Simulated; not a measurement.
# VCl2CeO8, PBE: a self-consistent calculation at fixed positions

Program: an electronic-structure code (development build), plane waves with its own PAW datasets. The cell is a known structure type with other elements put in, then strained and with its atoms displaced. It was generated, and needn't be a real material.

## Input

Lengths are in Å, energies in eV and positions fractional. Keys for the starting density, mixing and convergence are left out.

```yaml
crystal:
  lattice:
    - [4.275665, 2.594139, 0.014044]
    - [4.327805, -2.675178, 0.07032]
    - [0.174754, 0.075421, -7.475747]
  atoms:
    - { symbol: V, position: [0.988195, 0.003355, 0.009497] }
    - { symbol: Cl, position: [0.348159, 0.363282, 0.783175] }
    - { symbol: Cl, position: [0.639631, 0.62686, 0.214936] }
    - { symbol: Ce, position: [0.990426, 0.008243, 0.49968] }
    - { symbol: O, position: [0.246235, 0.23402, 0.939438] }
    - { symbol: O, position: [0.754682, 0.771772, 0.064175] }
    - { symbol: O, position: [0.295089, 0.290504, 0.600403] }
    - { symbol: O, position: [0.714663, 0.70465, 0.397953] }
    - { symbol: O, position: [0.710143, 0.233482, 0.784626] }
    - { symbol: O, position: [0.770381, 0.283071, 0.196937] }
    - { symbol: O, position: [0.303104, 0.756372, 0.20791] }
    - { symbol: O, position: [0.229406, 0.710483, 0.784503] }
kpoints:
  mp_grid: { grid: [4, 4, 3], shift: [0.0, 0.0, 0.5] }
magnetization:
  spin_polarized: false
scf:
  occupations: { method: fermi_dirac }
  lower_state_search: "off"
hamiltonian:
  pseudopotentials: { kind: paw }
  xc: pbe
basis:
  ecutwfc: 420
```

## Result

- Free energy: -16167.8166 eV per cell, -1347.3181 eV per atom (its zero depends on the PAW datasets)
- Energy extrapolated to zero smearing: -16167.5254 eV per cell
- Valence electrons: 87
- k-points at the start of the run: 26
- Spin: not polarised

Electrons near each atom are the smooth valence density's integral over a sphere (radii in Å: V 1.40, Cl 1.28, Ce 1.40, O 0.95). The spheres may overlap, only waves up to 11 Å⁻¹ are summed, and the values aren't ionic charges.

| Atom | Electrons |
|---|---|
| V 1 | 12.40 |
| Cl 2 | 9.24 |
| Cl 3 | 9.31 |
| Ce 4 | 9.27 |
| O 5 | 5.82 |
| O 6 | 5.79 |
| O 7 | 5.92 |
| O 8 | 5.84 |
| O 9 | 5.78 |
| O 10 | 5.88 |
| O 11 | 5.92 |
| O 12 | 5.80 |

Long-wave Fourier components of the smooth valence density, as its integral over the cell times exp(-iG·r), in electrons:

| h k l | d, Å | Re | Im |
|---|---|---|---|
| 0 0 1 | 7.476 | 11.8 | -0.58 |
| 0 1 0 | 4.532 | 8.30 | -0.88 |
| 1 0 0 | 4.453 | 7.99 | 1.31 |
| 1 1 0 | 4.301 | 15.8 | 0.96 |
| 0 1 -1 | 3.894 | -11.2 | 0.11 |
| 1 0 1 | 3.868 | 20.3 | 0.48 |
| 0 1 1 | 3.858 | 20.5 | -0.53 |
| 1 0 -1 | 3.785 | -12.2 | 0.80 |
| 1 1 1 | 3.751 | -11.3 | -0.50 |
| 0 0 2 | 3.738 | 0.98 | -2.73 |
| 1 1 -1 | 3.706 | 22.1 | 0.93 |
| 0 1 -2 | 2.899 | 17.9 | 0.12 |
| 1 0 2 | 2.899 | 17.1 | 0.56 |
| 0 1 2 | 2.869 | 16.4 | -1.72 |

This state isn't known to be the ground state.
